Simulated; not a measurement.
# O3W, PBE: a self-consistent calculation at fixed positions

Program: an electronic-structure code (development build), plane waves with its own PAW datasets. The system is an isolated atom, molecule or cluster in a periodic box.

## Input

Lengths are in Å, energies in eV and positions fractional. Keys for the starting density, mixing and convergence are left out.

```yaml
crystal:
  lattice:
    - [11.622852, 0.0, 0.0]
    - [0.0, 10.396091, 0.0]
    - [0.0, 0.0, 11.879141]
  atoms:
    - { symbol: O, position: [0.576098574, 0.439192463, 0.384361549] }
    - { symbol: W, position: [0.498310934, 0.560807537, 0.497551579], spin: 1 }
    - { symbol: O, position: [0.392836883, 0.443331479, 0.527925505] }
    - { symbol: O, position: [0.607163117, 0.544816849, 0.615638451] }
kpoints:
  mp_grid: { grid: [1, 1, 1], shift: [0.0, 0.0, 0.0] }
magnetization:
  spin_polarized: true
scf:
  occupations: { method: fermi_dirac }
hamiltonian:
  pseudopotentials: { kind: paw }
  xc: pbe
basis:
  ecutwfc: 420
```

## Result

- Free energy: -12081.4210 eV per cell, -3020.3553 eV per atom (its zero depends on the PAW datasets)
- Energy extrapolated to zero smearing: -12081.4125 eV per cell
- Valence electrons: 32
- k-points at the start of the run: 1
- Spin: collinear, with every site's spin moment under 0.01 μB

Electrons near each atom are the smooth valence density's integral over a sphere (radii in Å: O 0.95, W 1.40). The spheres may overlap, only waves up to 11 Å⁻¹ are summed, and the values aren't ionic charges.

| Atom | Electrons |
|---|---|
| O 1 | 5.36 |
| W 2 | 12.79 |
| O 3 | 5.60 |
| O 4 | 5.47 |

Long-wave Fourier components of the smooth valence density, as its integral over the cell times exp(-iG·r), in electrons:

| h k l | d, Å | Re | Im |
|---|---|---|---|
| 0 0 1 | 11.879 | -27.7 | 0.91 |
| 1 0 0 | 11.623 | -27.5 | 2.80 |
| 0 1 0 | 10.396 | -28.8 | 1.72 |
| 1 0 1 | 8.308 | 24.0 | -1.38 |
| 1 0 -1 | 8.308 | 24.0 | -0.89 |
| 0 1 1 | 7.823 | 22.8 | -2.72 |
| 0 1 -1 | 7.823 | 27.2 | -0.84 |
| 1 1 0 | 7.749 | 23.5 | -4.52 |
| 1 -1 0 | 7.749 | 26.1 | -0.65 |
| 1 1 1 | 6.490 | -18.4 | 1.83 |
| 1 1 -1 | 6.490 | -22.2 | 4.31 |
| 1 -1 1 | 6.490 | -24.6 | 0.90 |
| 1 -1 -1 | 6.490 | -21.1 | -2.82 |
| 0 0 2 | 5.940 | 17.6 | -1.70 |

This state isn't known to be the ground state.
